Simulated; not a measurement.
# Mn2Nb2As2, HSE06: a self-consistent calculation at fixed positions

Program: an electronic-structure code (development build), plane waves with its own PAW datasets. The cell is a known structure type with other elements put in, at an estimated volume. It was generated, and needn't be a real material.

## Input

Lengths are in Å, energies in eV and positions fractional. Keys for the starting density, mixing and convergence are left out.

```yaml
crystal:
  lattice:
    - [3.777763, 0.0, 0.0]
    - [0.0, 3.777763, 0.0]
    - [0.0, 0.0, 6.580128]
  atoms:
    - { symbol: Mn, position: [0.0, 0.5, 0.351] }
    - { symbol: Mn, position: [0.5, 0.0, 0.649] }
    - { symbol: Nb, position: [0.0, 0.0, 0.0] }
    - { symbol: Nb, position: [0.5, 0.5, 0.0] }
    - { symbol: As, position: [0.0, 0.5, 0.727] }
    - { symbol: As, position: [0.5, 0.0, 0.273] }
kpoints:
  mp_grid: { grid: [3, 3, 2], shift: [0, 0, 0] }
magnetization:
  spin_polarized: false
scf:
  occupations: { method: fermi_dirac }
hamiltonian:
  pseudopotentials: { kind: paw }
  xc: hse06
basis:
  ecutwfc: 420
```

## Result

The hybrid ran on the mesh above. Its free energy and density were then corrected to a 5×5×3 mesh, by adding the change that a PBE run showed between the two meshes.

- Free energy: -26615.4563 eV per cell, -4435.9094 eV per atom (its zero depends on the PAW datasets)
- Valence electrons: 86
- k-points at the start of the run: 6
- Spin: not polarised

Electrons near each atom are the smooth valence density's integral over a sphere (radii in Å: Mn 1.40, Nb 1.40, As 1.40). The spheres may overlap, only waves up to 11 Å⁻¹ are summed, and the values aren't ionic charges.

| Atom | Electrons |
|---|---|
| Mn 1 | 14.37 |
| Mn 2 | 14.37 |
| Nb 3 | 11.80 |
| Nb 4 | 11.80 |
| As 5 | 14.50 |
| As 6 | 14.50 |

Long-wave Fourier components of the smooth valence density, as its integral over the cell times exp(-iG·r), in electrons:

| h k l | d, Å | Re | Im |
|---|---|---|---|
| 0 0 1 | 6.580 | 2.15 | 0.00 |
| 0 0 2 | 3.290 | -11.9 | 0.00 |
| 0 1 1 | 3.276 | 0.00 | -3.30 |
| 0 1 -1 | 3.276 | 0.00 | 3.30 |
| 1 0 1 | 3.276 | 0.00 | 3.30 |
| 1 0 -1 | 3.276 | 0.00 | -3.30 |
| 1 1 0 | 2.671 | -26.0 | 0.00 |
| 1 -1 0 | 2.671 | -26.0 | 0.00 |
| 0 1 2 | 2.481 | 0.00 | -12.3 |
| 0 1 -2 | 2.481 | 0.00 | 12.3 |
| 1 0 2 | 2.481 | 0.00 | 12.3 |
| 1 0 -2 | 2.481 | 0.00 | -12.3 |
| 1 1 1 | 2.475 | 23.7 | 0.00 |
| 1 1 -1 | 2.475 | 23.7 | 0.00 |

This state isn't known to be the ground state.
